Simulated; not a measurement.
# CaI2, PBE: a self-consistent calculation at fixed positions

Program: an electronic-structure code (development build), plane waves with its own PAW datasets. The cell is strained, with displaced atoms. It was generated, and needn't be a real material.

## Input

Lengths are in Å, energies in eV and positions fractional. Keys for the starting density, mixing and convergence are left out.

```yaml
crystal:
  lattice:
    - [2.110459, 3.71935, -0.150065]
    - [-2.412204, 3.893563, -0.040917]
    - [-0.169569, -0.171303, 6.764536]
  atoms:
    - { symbol: Ca, position: [0.011264, 0.986671, 0.005771] }
    - { symbol: I, position: [0.321758, 0.32737, 0.25034] }
    - { symbol: I, position: [0.653637, 0.679762, 0.74513] }
kpoints:
  mp_grid: { grid: [5, 5, 3], shift: [0.0, 0.5, 0.5] }
magnetization:
  spin_polarized: false
scf:
  occupations: { method: fermi_dirac }
  lower_state_search: "off"
hamiltonian:
  pseudopotentials: { kind: paw }
  xc: pbe
basis:
  ecutwfc: 420
```

## Result

- Free energy: -16847.4333 eV per cell, -5615.8111 eV per atom (its zero depends on the PAW datasets)
- Energy extrapolated to zero smearing: -16847.4333 eV per cell
- Valence electrons: 44
- k-points at the start of the run: 38
- Spin: not polarised

Electrons near each atom are the smooth valence density's integral over a sphere (radii in Å: Ca 1.40, I 1.40). The spheres may overlap, only waves up to 11 Å⁻¹ are summed, and the values aren't ionic charges.

| Atom | Electrons |
|---|---|
| Ca 1 | 8.43 |
| I 2 | 15.17 |
| I 3 | 15.15 |

Long-wave Fourier components of the smooth valence density, as its integral over the cell times exp(-iG·r), in electrons:

| h k l | d, Å | Re | Im |
|---|---|---|---|
| 0 0 1 | 6.751 | 7.99 | -0.29 |
| 0 1 0 | 4.019 | -4.38 | 0.82 |
| 1 1 0 | 3.794 | -6.64 | -0.64 |
| 1 0 0 | 3.746 | -5.50 | -1.41 |
| 0 1 1 | 3.482 | -14.1 | 0.47 |
| 0 1 -1 | 3.426 | 26.4 | 0.00 |
| 1 1 -1 | 3.385 | -12.4 | -0.46 |
| 1 0 -1 | 3.377 | 25.5 | 1.01 |
| 0 0 2 | 3.376 | -16.1 | -1.08 |
| 1 1 1 | 3.235 | 24.1 | 1.12 |
| 1 0 1 | 3.183 | -12.3 | -2.31 |
| 0 1 2 | 2.608 | 13.3 | 0.12 |
| 1 0 -2 | 2.599 | 13.4 | 0.45 |
| 1 1 -2 | 2.591 | 14.9 | 0.68 |

This state isn't known to be the ground state.
